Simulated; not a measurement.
# YPd4Sb6, r2SCAN: a self-consistent calculation at fixed positions

Program: an electronic-structure code (development build), plane waves with its own PAW datasets. The system is an isolated atom, molecule or cluster in a periodic box.

## Input

Lengths are in Å, energies in eV and positions fractional. Keys for the starting density, mixing and convergence are left out.

```yaml
crystal:
  lattice:
    - [13.90658, 0.0, 0.0]
    - [0.0, 13.90658, 0.0]
    - [0.0, 0.0, 13.90658]
  atoms:
    - { symbol: "Y", position: [0.5, 0.5, 0.5] }
    - { symbol: Pd, position: [0.381161029, 0.381161029, 0.381161029] }
    - { symbol: Sb, position: [0.5, 0.5, 0.262322058] }
    - { symbol: Pd, position: [0.618838971, 0.618838971, 0.381161029] }
    - { symbol: Sb, position: [0.5, 0.262322058, 0.5] }
    - { symbol: Pd, position: [0.618838971, 0.381161029, 0.618838971] }
    - { symbol: Sb, position: [0.737677942, 0.5, 0.5] }
    - { symbol: Sb, position: [0.262322058, 0.5, 0.5] }
    - { symbol: Pd, position: [0.381161029, 0.618838971, 0.618838971] }
    - { symbol: Sb, position: [0.5, 0.737677942, 0.5] }
    - { symbol: Sb, position: [0.5, 0.5, 0.737677942] }
kpoints:
  mp_grid: { grid: [1, 1, 1], shift: [0.0, 0.0, 0.0] }
magnetization:
  spin_polarized: false
scf:
  occupations: { method: cold, width: 0.0353 }
  lower_state_search: "off"
hamiltonian:
  pseudopotentials: { kind: paw }
  xc: r2scan
basis:
  ecutwfc: 500
```

## Result

- Free energy: -70788.8354 eV per cell, -6435.3487 eV per atom (its zero depends on the PAW datasets)
- Energy extrapolated to zero smearing: -70788.8282 eV per cell
- Valence electrons: 173
- k-points at the start of the run: 1
- Spin: not polarised

Electrons near each atom are the smooth valence density's integral over a sphere (radii in Å: Y 1.40, Pd 1.40, Sb 1.40). The spheres may overlap, only waves up to 11 Å⁻¹ are summed, and the values aren't ionic charges.

| Atom | Electrons |
|---|---|
| Y 1 | 8.80 |
| Pd 2 | 17.07 |
| Sb 3 | 12.88 |
| Pd 4 | 17.07 |
| Sb 5 | 12.88 |
| Pd 6 | 17.07 |
| Sb 7 | 12.88 |
| Sb 8 | 12.88 |
| Pd 9 | 17.07 |
| Sb 10 | 12.88 |
| Sb 11 | 12.88 |

Long-wave Fourier components of the smooth valence density, as its integral over the cell times exp(-iG·r), in electrons:

| h k l | d, Å | Re | Im |
|---|---|---|---|
| 0 0 1 | 13.907 | -123 | 0.00 |
| 0 1 0 | 13.907 | -123 | 0.00 |
| 1 0 0 | 13.907 | -123 | 0.00 |
| 0 1 1 | 9.833 | 79.7 | 0.00 |
| 0 1 -1 | 9.833 | 79.7 | 0.00 |
| 1 0 1 | 9.833 | 79.7 | 0.00 |
| 1 0 -1 | 9.833 | 79.7 | 0.00 |
| 1 1 0 | 9.833 | 79.7 | 0.00 |
| 1 -1 0 | 9.833 | 79.7 | 0.00 |
| 1 1 1 | 8.029 | -42.7 | 20.9 |
| 1 1 -1 | 8.029 | -42.7 | -20.9 |
| 1 -1 1 | 8.029 | -42.7 | -20.9 |
| 1 -1 -1 | 8.029 | -42.7 | 20.9 |
| 0 0 2 | 6.953 | 41.3 | 0.00 |

This state isn't known to be the ground state.
